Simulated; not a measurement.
# Sr8O8, LDA +U: a self-consistent calculation at fixed positions

Program: an electronic-structure code (development build), plane waves with its own PAW datasets. The cell is a crystal's, with a point defect. It was generated, and needn't be a real material.

## Input

Lengths are in Å, energies in eV and positions fractional. Keys for the starting density, mixing and convergence are left out.

```yaml
crystal:
  lattice:
    - [0.0, 5.11891502, 5.11891502]
    - [5.11891502, 0.0, 5.11891502]
    - [5.11891502, 5.11891502, 0.0]
  atoms:
    - { symbol: Sr, position: [0.0, 0.0, 0.0] }
    - { symbol: Sr, position: [0.007043906, 0.007043906, 0.492956094] }
    - { symbol: Sr, position: [0.007043906, 0.492956094, 0.007043906] }
    - { symbol: Sr, position: [0.007043906, 0.492956094, 0.492956094] }
    - { symbol: Sr, position: [0.492956094, 0.007043906, 0.007043906] }
    - { symbol: Sr, position: [0.492956094, 0.007043906, 0.492956094] }
    - { symbol: Sr, position: [0.492956094, 0.492956094, 0.007043906] }
    - { symbol: Sr, position: [0.5, 0.5, 0.5] }
    - { symbol: O, position: [0.25, 0.25, 0.25] }
    - { symbol: O, position: [0.25, 0.25, 0.75] }
    - { symbol: O, position: [0.25, 0.75, 0.25] }
    - { symbol: O, position: [0.25, 0.75, 0.75] }
    - { symbol: O, position: [0.75, 0.25, 0.25] }
    - { symbol: O, position: [0.75, 0.25, 0.75] }
    - { symbol: O, position: [0.75, 0.75, 0.25] }
    - { symbol: O, position: [0.75, 0.75, 0.75] }
kpoints:
  mp_grid: { grid: [3, 3, 3], shift: [0.0, 0.0, 0.0] }
magnetization:
  spin_polarized: true
  initial_magnetization: 1.0
scf:
  occupations: { method: gaussian, width: 0.0187 }
hamiltonian:
  pseudopotentials: { kind: paw }
  xc: lda
  hubbard:
    projectors: all-electron-ortho-atomic
    sites: [{ species: O, l: p, u_eff: 7.55 }]
basis:
  ecutwfc: 420
total_charge: 1
```

## Result

- Free energy: -32015.6916 eV per cell, -2000.9807 eV per atom (its zero depends on the PAW datasets)
- Energy extrapolated to zero smearing: -32015.6916 eV per cell
- Valence electrons: 127
- k-points at the start of the run: 14 (the crystal's symmetry wasn't imposed)
- Spin: collinear
- Total spin moment of the cell: about 1.0 μB

Electrons near each atom are the smooth valence density's integral over a sphere (radii in Å: Sr 1.40, O 0.95). The spheres may overlap, only waves up to 11 Å⁻¹ are summed, and the values aren't ionic charges. The spin moments are the program's own, from other spheres that don't overlap.

| Atom | Electrons | Spin moment, μB |
|---|---|---|
| Sr 1 | 8.11 | 0.00 |
| Sr 2 | 8.10 | 0.00 |
| Sr 3 | 8.10 | 0.00 |
| Sr 4 | 8.10 | 0.00 |
| Sr 5 | 8.10 | 0.00 |
| Sr 6 | 8.10 | 0.00 |
| Sr 7 | 8.10 | 0.00 |
| Sr 8 | 8.11 | 0.00 |
| O 9 | 5.74 | 0.01 |
| O 10 | 5.69 | 0.00 |
| O 11 | 5.69 | 0.00 |
| O 12 | 5.69 | 0.00 |
| O 13 | 5.69 | 0.00 |
| O 14 | 5.69 | 0.00 |
| O 15 | 5.69 | 0.00 |
| O 16 | 5.44 | 0.90 |

Long-wave Fourier components of the smooth valence density, as its integral over the cell times exp(-iG·r), in electrons:

| h k l | d, Å | Re | Im |
|---|---|---|---|
| 0 0 1 | 5.911 | 0.00 | -2.37 |
| 0 1 0 | 5.911 | 0.00 | -2.30 |
| 1 0 0 | 5.911 | 0.00 | -2.37 |
| 1 1 1 | 5.911 | 0.00 | 2.37 |
| 0 1 1 | 5.119 | 0.42 | 0.00 |
| 1 0 1 | 5.119 | 0.42 | 0.00 |
| 1 1 0 | 5.119 | 0.42 | 0.00 |
| 0 1 -1 | 3.620 | -0.15 | 0.00 |
| 1 0 -1 | 3.620 | -0.31 | 0.00 |
| 1 1 2 | 3.620 | -0.31 | 0.00 |
| 1 2 1 | 3.620 | -0.15 | 0.00 |
| 1 -1 0 | 3.620 | -0.15 | 0.00 |
| 2 1 1 | 3.620 | -0.31 | 0.00 |
| 0 1 2 | 3.087 | 0.00 | -0.06 |

This state isn't known to be the ground state.
